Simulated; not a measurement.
# Pd6In, r2SCAN: a self-consistent calculation at fixed positions

Program: an electronic-structure code (development build), plane waves with its own PAW datasets. The system is an isolated atom, molecule or cluster in a periodic box.

## Input

Lengths are in Å, energies in eV and positions fractional. Keys for the starting density, mixing and convergence are left out.

```yaml
crystal:
  lattice:
    - [11.857109, 0.0, 0.0]
    - [0.0, 10.242205, 0.0]
    - [0.0, 0.0, 11.598323]
  atoms:
    - { symbol: Pd, position: [0.305912658, 0.631084744, 0.530662663] }
    - { symbol: Pd, position: [0.470001155, 0.642749764, 0.312738286] }
    - { symbol: Pd, position: [0.4988611, 0.354146362, 0.312815249] }
    - { symbol: Pd, position: [0.490401582, 0.645853638, 0.683978403] }
    - { symbol: Pd, position: [0.527539598, 0.362996753, 0.687261714] }
    - { symbol: Pd, position: [0.694087342, 0.38193122, 0.480360844] }
    - { symbol: In, position: [0.502856822, 0.520691664, 0.510356613] }
kpoints:
  mp_grid: { grid: [1, 1, 1], shift: [0.0, 0.0, 0.0] }
magnetization:
  spin_polarized: false
scf:
  occupations: { method: fermi_dirac, width: 0.0173 }
  lower_state_search: "off"
hamiltonian:
  pseudopotentials: { kind: paw }
  xc: r2scan
total_charge: -1
basis:
  ecutwfc: 500
```

## Result

- Free energy: -47514.4519 eV per cell, -6787.7788 eV per atom (its zero depends on the PAW datasets)
- Energy extrapolated to zero smearing: -47514.4389 eV per cell
- Valence electrons: 122
- k-points at the start of the run: 1
- Spin: not polarised

Electrons near each atom are the smooth valence density's integral over a sphere (radii in Å: Pd 1.40, In 1.40). The spheres may overlap, only waves up to 11 Å⁻¹ are summed, and the values aren't ionic charges.

| Atom | Electrons |
|---|---|
| Pd 1 | 17.11 |
| Pd 2 | 17.08 |
| Pd 3 | 17.02 |
| Pd 4 | 17.21 |
| Pd 5 | 17.09 |
| Pd 6 | 17.06 |
| In 7 | 11.66 |

Long-wave Fourier components of the smooth valence density, as its integral over the cell times exp(-iG·r), in electrons:

| h k l | d, Å | Re | Im |
|---|---|---|---|
| 1 0 0 | 11.857 | -94.3 | -1.22 |
| 0 0 1 | 11.598 | -74.4 | 1.85 |
| 0 1 0 | 10.242 | -80.3 | 2.98 |
| 1 0 1 | 8.291 | 50.2 | -0.85 |
| 1 0 -1 | 8.291 | 49.5 | 1.22 |
| 1 1 0 | 7.751 | 89.4 | -2.53 |
| 1 -1 0 | 7.751 | 34.1 | 1.81 |
| 0 1 1 | 7.677 | 47.0 | -4.51 |
| 0 1 -1 | 7.677 | 56.0 | -1.00 |
| 1 1 1 | 6.444 | -56.2 | 5.73 |
| 1 1 -1 | 6.444 | -60.0 | 0.28 |
| 1 -1 1 | 6.444 | -14.3 | -1.38 |
| 1 -1 -1 | 6.444 | -8.73 | -1.05 |
| 2 0 0 | 5.929 | 48.3 | 2.21 |

This state isn't known to be the ground state.
